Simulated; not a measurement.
# Au4, PBE0: a self-consistent calculation at fixed positions

Program: an electronic-structure code (development build), plane waves with its own PAW datasets. The cell is a known structure type with other elements put in, then strained and with its atoms displaced. It was generated, and needn't be a real material.

## Input

Lengths are in Å, energies in eV and positions fractional. Keys for the starting density, mixing and convergence are left out.

```yaml
crystal:
  lattice:
    - [4.505634, 0.038766, 0.025851]
    - [0.038766, 4.491441, 0.019395]
    - [0.017885, 0.013419, 3.096152]
  atoms:
    - { symbol: Au, position: [0.969104, 0.05007, 0.026431] }
    - { symbol: Au, position: [0.470783, 0.47767, 0.136499] }
    - { symbol: Au, position: [0.007985, 0.496633, 0.617043] }
    - { symbol: Au, position: [0.54608, 0.027242, 0.37194] }
kpoints:
  mp_grid: { grid: [3, 3, 4], shift: [0, 0, 0] }
magnetization:
  spin_polarized: false
scf:
  occupations: { method: fermi_dirac }
hamiltonian:
  pseudopotentials: { kind: paw }
  xc: pbe0
basis:
  ecutwfc: 420
```

## Result

The hybrid ran on the mesh above. Its free energy and density were then corrected to a 4×4×6 mesh, by adding the change that a PBE run showed between the two meshes.

- Free energy: -52591.5511 eV per cell, -13147.8878 eV per atom (its zero depends on the PAW datasets)
- Valence electrons: 76
- k-points at the start of the run: 19
- Spin: not polarised

Electrons near each atom are the smooth valence density's integral over a sphere (radii in Å: Au 1.40). The spheres may overlap, only waves up to 11 Å⁻¹ are summed, and the values aren't ionic charges.

| Atom | Electrons |
|---|---|
| Au 1 | 18.53 |
| Au 2 | 18.50 |
| Au 3 | 18.21 |
| Au 4 | 18.78 |

Long-wave Fourier components of the smooth valence density, as its integral over the cell times exp(-iG·r), in electrons:

| h k l | d, Å | Re | Im |
|---|---|---|---|
| 1 0 0 | 4.505 | 0.58 | 3.72 |
| 0 1 0 | 4.491 | -0.82 | -9.68 |
| 1 1 0 | 3.208 | 0.57 | 8.34 |
| 1 -1 0 | 3.154 | -1.46 | 8.84 |
| 0 0 1 | 3.096 | 2.49 | -11.7 |
| 1 0 1 | 2.565 | 3.82 | 18.6 |
| 0 1 1 | 2.559 | 0.83 | -10.5 |
| 0 1 -1 | 2.539 | 6.10 | 5.22 |
| 1 0 -1 | 2.538 | 1.14 | -20.1 |
| 2 0 0 | 2.252 | 31.4 | 0.77 |
| 0 2 0 | 2.245 | 31.4 | -5.11 |
| 1 1 1 | 2.244 | 29.4 | -9.68 |
| 1 1 -1 | 2.212 | 20.1 | 5.52 |
| 1 -1 1 | 2.211 | 25.6 | -3.97 |

This state isn't known to be the ground state.
